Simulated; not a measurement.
# ScCu, r2SCAN: a self-consistent calculation at fixed positions

Program: an electronic-structure code (development build), plane waves with its own PAW datasets. The cell is strained, with displaced atoms. It was generated, and needn't be a real material.

## Input

Lengths are in Å, energies in eV and positions fractional. Keys for the starting density, mixing and convergence are left out.

```yaml
crystal:
  lattice:
    - [3.342639, 0.01165, 0.019097]
    - [0.01165, 3.259946, -0.009818]
    - [0.019097, -0.009818, 3.329463]
  atoms:
    - { symbol: Sc, position: [0.460819, 0.494801, 0.503181] }
    - { symbol: Cu, position: [0.069436, 0.946828, 0.982387] }
kpoints:
  mp_grid: { grid: [5, 6, 5], shift: [0.5, 0.0, 0.5] }
magnetization:
  spin_polarized: false
scf:
  occupations: { method: methfessel_paxton, width: 0.0387 }
  lower_state_search: "off"
hamiltonian:
  pseudopotentials: { kind: paw }
  xc: r2scan
basis:
  ecutwfc: 500
```

## Result

- Free energy: -8772.0363 eV per cell, -4386.0182 eV per atom (its zero depends on the PAW datasets)
- Energy extrapolated to zero smearing: -8772.0363 eV per cell
- Valence electrons: 30
- k-points at the start of the run: 76
- Spin: not polarised

Electrons near each atom are the smooth valence density's integral over a sphere (radii in Å: Sc 1.40, Cu 1.40). The spheres may overlap, only waves up to 11 Å⁻¹ are summed, and the values aren't ionic charges.

| Atom | Electrons |
|---|---|
| Sc 1 | 9.52 |
| Cu 2 | 18.53 |

Long-wave Fourier components of the smooth valence density, as its integral over the cell times exp(-iG·r), in electrons:

| h k l | d, Å | Re | Im |
|---|---|---|---|
| 1 0 0 | 3.342 | 7.22 | -8.19 |
| 0 0 1 | 3.329 | 8.37 | 1.84 |
| 0 1 0 | 3.260 | 7.60 | 4.77 |
| 1 0 1 | 2.372 | 17.0 | -2.99 |
| 1 0 -1 | 2.345 | 15.6 | -5.33 |
| 1 1 0 | 2.342 | 17.4 | 0.05 |
| 0 1 -1 | 2.336 | 17.3 | 3.07 |
| 1 -1 0 | 2.325 | 13.8 | -7.78 |
| 0 1 1 | 2.322 | 16.3 | 5.51 |
| 1 1 1 | 1.919 | 7.15 | -0.90 |
| 1 -1 1 | 1.917 | 4.78 | -7.43 |
| 1 1 -1 | 1.912 | 6.93 | -3.44 |
| 1 -1 -1 | 1.895 | 3.12 | -9.21 |
| 2 0 0 | 1.671 | 8.87 | -5.99 |

This state isn't known to be the ground state.
